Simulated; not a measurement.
# P2Br6, a composed functional: a self-consistent calculation at fixed positions

Program: an electronic-structure code (development build), plane waves with its own PAW datasets. The cell is a known structure type with other elements put in, at an estimated volume. It was generated, and needn't be a real material.

## Input

Lengths are in Å, energies in eV and positions fractional. Keys for the starting density, mixing and convergence are left out.

```yaml
crystal:
  lattice:
    - [3.291434, 5.700932, 0.0]
    - [-3.291434, 5.700932, 0.0]
    - [0.0, -3.800621, 6.131106]
  atoms:
    - { symbol: P, position: [0.182, 0.182, 0.546] }
    - { symbol: P, position: [0.818, 0.818, 0.454] }
    - { symbol: Br, position: [0.422, 0.0785, 0.2415] }
    - { symbol: Br, position: [0.741, 0.422, 0.2415] }
    - { symbol: Br, position: [0.0785, 0.741, 0.2415] }
    - { symbol: Br, position: [0.578, 0.9215, 0.7585] }
    - { symbol: Br, position: [0.259, 0.578, 0.7585] }
    - { symbol: Br, position: [0.9215, 0.259, 0.7585] }
kpoints:
  mp_grid: { grid: [4, 4, 3], shift: [0.0, 0.0, 0.0] }
magnetization:
  spin_polarized: false
scf:
  occupations: { method: fermi_dirac }
  lower_state_search: "off"
hamiltonian:
  pseudopotentials: { kind: paw }
  xc:
    exchange: { pbe: { weight: 1.0, kappa: 0.856, mu: 0.1301 } }
    correlation: { pbe: { weight: 1.0, beta: 0.0876 } }
basis:
  ecutwfc: 420
```

## Result

- Free energy: -17849.0851 eV per cell, -2231.1356 eV per atom (its zero depends on the PAW datasets)
- Energy extrapolated to zero smearing: -17849.0851 eV per cell
- Valence electrons: 52
- k-points at the start of the run: 26
- Spin: not polarised

Electrons near each atom are the smooth valence density's integral over a sphere (radii in Å: P 1.39, Br 1.40). The spheres may overlap, only waves up to 11 Å⁻¹ are summed, and the values aren't ionic charges.

| Atom | Electrons |
|---|---|
| P 1 | 3.94 |
| P 2 | 3.94 |
| Br 3 | 5.95 |
| Br 4 | 5.95 |
| Br 5 | 5.95 |
| Br 6 | 5.95 |
| Br 7 | 5.95 |
| Br 8 | 5.95 |

Long-wave Fourier components of the smooth valence density, as the integral over the cell of the density times exp(-iG·r), in electrons:

| h k l | d, Å | Re | Im |
|---|---|---|---|
| 0 0 1 | 6.131 | -5.37 | 0.00 |
| 0 1 0 | 5.445 | 2.20 | 0.00 |
| 1 1 -1 | 5.445 | 2.20 | 0.00 |
| 1 0 0 | 5.445 | 2.20 | 0.00 |
| 0 1 -1 | 4.846 | -4.61 | 0.00 |
| 1 1 0 | 4.846 | -4.61 | 0.00 |
| 1 0 -1 | 4.846 | -4.61 | 0.00 |
| 0 1 1 | 3.579 | -0.16 | 0.00 |
| 1 0 1 | 3.579 | -0.16 | 0.00 |
| 1 1 -2 | 3.579 | -0.16 | 0.00 |
| 1 2 -1 | 3.291 | -6.03 | 0.00 |
| 1 -1 0 | 3.291 | -6.03 | 0.00 |
| 2 1 -1 | 3.291 | -6.03 | 0.00 |
| 0 1 -2 | 3.091 | 2.93 | 0.00 |

This state isn't known to be the ground state.
